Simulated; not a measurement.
# K, r2SCAN: a self-consistent calculation at fixed positions

Program: an electronic-structure code (development build), plane waves with its own PAW datasets. The cell is a known structure type with other elements put in, then strained and with its atoms displaced. It was generated, and needn't be a real material.

## Input

Lengths are in Å, energies in eV and positions fractional. Keys for the starting density, mixing and convergence are left out.

```yaml
crystal:
  lattice:
    - [0.060539, 2.67159, 2.559339]
    - [2.715261, -0.044046, 2.663924]
    - [2.688148, 2.749062, -0.016933]
  atoms:
    - { symbol: K, position: [0.215251, 0.802354, 0.033057] }
kpoints:
  mp_grid: { grid: [6, 6, 6], shift: [0.0, 0.5, 0.0] }
magnetization:
  spin_polarized: false
scf:
  occupations: { method: fermi_dirac }
  lower_state_search: "off"
hamiltonian:
  pseudopotentials: { kind: paw }
  xc: r2scan
basis:
  ecutwfc: 500
```

## Result

- Free energy: -1541.8971 eV per cell, -1541.8971 eV per atom (its zero depends on the PAW datasets)
- Energy extrapolated to zero smearing: -1541.8842 eV per cell
- Valence electrons: 9
- k-points at the start of the run: 108
- Spin: not polarised

Electrons near each atom are the smooth valence density's integral over a sphere (radii in Å: K 1.40). The spheres may overlap, only waves up to 11 Å⁻¹ are summed, and the values aren't ionic charges.

| Atom | Electrons |
|---|---|
| K 1 | 7.88 |

Long-wave Fourier components of the smooth valence density, as its integral over the cell times exp(-iG·r), in electrons:

| h k l | d, Å | Re | Im |
|---|---|---|---|
| 0 1 0 | 3.155 | 1.68 | 4.91 |
| 0 0 1 | 3.110 | 5.03 | -1.06 |
| 1 1 1 | 3.086 | 4.85 | -1.60 |
| 1 0 0 | 2.993 | 1.08 | -4.87 |
| 1 0 1 | 2.730 | 0.05 | -4.60 |
| 0 1 1 | 2.670 | 2.30 | 3.87 |
| 1 1 0 | 2.617 | 4.37 | -0.49 |
| 0 1 -1 | 1.934 | 0.34 | 2.75 |
| 1 1 2 | 1.922 | 2.36 | -1.37 |
| 1 2 1 | 1.901 | 1.61 | 2.13 |
| 1 -1 0 | 1.896 | -2.26 | -1.38 |
| 2 1 1 | 1.847 | -0.25 | -2.49 |
| 1 0 -1 | 1.838 | 1.02 | -2.25 |
| 1 0 2 | 1.659 | -0.37 | -1.87 |

This state isn't known to be the ground state.
